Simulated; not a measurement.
# Hg2As4O12, PBE: a self-consistent calculation at fixed positions

Program: an electronic-structure code (development build), plane waves with its own PAW datasets. The cell is a slab in vacuum. It was generated, and needn't be a real material.

## Input

Lengths are in Å, energies in eV and positions fractional. Keys for the starting density, mixing and convergence are left out.

```yaml
crystal:
  lattice:
    - [5.142002, 0.0, 0.0]
    - [-0.007614, 5.143143, 0.0]
    - [0.0, 0.0, 18.050623]
  atoms:
    - { symbol: Hg, position: [0.99172, 0.910799, 0.045386] }
    - { symbol: Hg, position: [0.929504, 0.490648, 0.276171] }
    - { symbol: As, position: [0.440491, 0.976932, 0.197595] }
    - { symbol: As, position: [0.389986, 0.538748, 0.436311] }
    - { symbol: As, position: [0.490083, 0.421467, 0.123797] }
    - { symbol: As, position: [0.425484, 0.999189, 0.346867] }
    - { symbol: O, position: [0.295083, 0.313052, 0.039531] }
    - { symbol: O, position: [0.224843, 0.875384, 0.271547] }
    - { symbol: O, position: [0.249272, 0.766198, 0.124814] }
    - { symbol: O, position: [0.146722, 0.30246, 0.356279] }
    - { symbol: O, position: [0.196332, 0.267586, 0.187465] }
    - { symbol: O, position: [0.181111, 0.830586, 0.415294] }
    - { symbol: O, position: [0.643874, 0.640503, 0.187209] }
    - { symbol: O, position: [0.567385, 0.222179, 0.422309] }
    - { symbol: O, position: [0.702154, 0.540686, 0.042066] }
    - { symbol: O, position: [0.65057, 0.110004, 0.282688] }
    - { symbol: O, position: [0.658262, 0.123825, 0.126518] }
    - { symbol: O, position: [0.615812, 0.660035, 0.36054] }
kpoints:
  mp_grid: { grid: [4, 4, 1], shift: [0.0, 0.0, 0.0] }
magnetization:
  spin_polarized: false
scf:
  occupations: { method: fermi_dirac }
  lower_state_search: "off"
hamiltonian:
  pseudopotentials: { kind: paw }
  xc: pbe
basis:
  ecutwfc: 420
```

## Result

- Free energy: -53840.1357 eV per cell, -2991.1186 eV per atom (its zero depends on the PAW datasets)
- Energy extrapolated to zero smearing: -53839.9801 eV per cell
- Valence electrons: 172
- k-points at the start of the run: 10
- Spin: not polarised

Electrons near each atom are the smooth valence density's integral over a sphere (radii in Å: Hg 1.40, As 1.40, O 0.95). The spheres may overlap, only waves up to 11 Å⁻¹ are summed, and the values aren't ionic charges.

| Atom | Electrons |
|---|---|
| Hg 1 | 18.34 |
| Hg 2 | 18.47 |
| As 3 | 15.25 |
| As 4 | 14.47 |
| As 5 | 15.47 |
| As 6 | 15.47 |
| O 7 | 5.42 |
| O 8 | 5.76 |
| O 9 | 5.62 |
| O 10 | 5.53 |
| O 11 | 5.57 |
| O 12 | 5.59 |
| O 13 | 5.70 |
| O 14 | 5.62 |
| O 15 | 5.43 |
| O 16 | 5.74 |
| O 17 | 5.76 |
| O 18 | 5.62 |

Long-wave Fourier components of the smooth valence density, as its integral over the cell times exp(-iG·r), in electrons:

| h k l | d, Å | Re | Im |
|---|---|---|---|
| 0 0 1 | 18.051 | 13.5 | -116 |
| 0 0 2 | 9.025 | -13.2 | -3.77 |
| 0 0 3 | 6.017 | 12.4 | -33.6 |
| 0 1 0 | 5.143 | -0.93 | 2.67 |
| 1 0 0 | 5.142 | -26.7 | -17.2 |
| 0 1 1 | 4.946 | 8.13 | -0.30 |
| 0 1 -1 | 4.946 | 9.70 | 1.11 |
| 1 0 1 | 4.945 | 3.88 | 30.6 |
| 1 0 -1 | 4.945 | 23.3 | -11.7 |
| 0 0 4 | 4.513 | -10.6 | -8.40 |
| 0 1 2 | 4.468 | -5.32 | 2.38 |
| 0 1 -2 | 4.468 | -2.02 | 8.38 |
| 1 0 2 | 4.468 | 11.0 | -5.21 |
| 1 0 -2 | 4.468 | -2.32 | -4.68 |

This state isn't known to be the ground state.
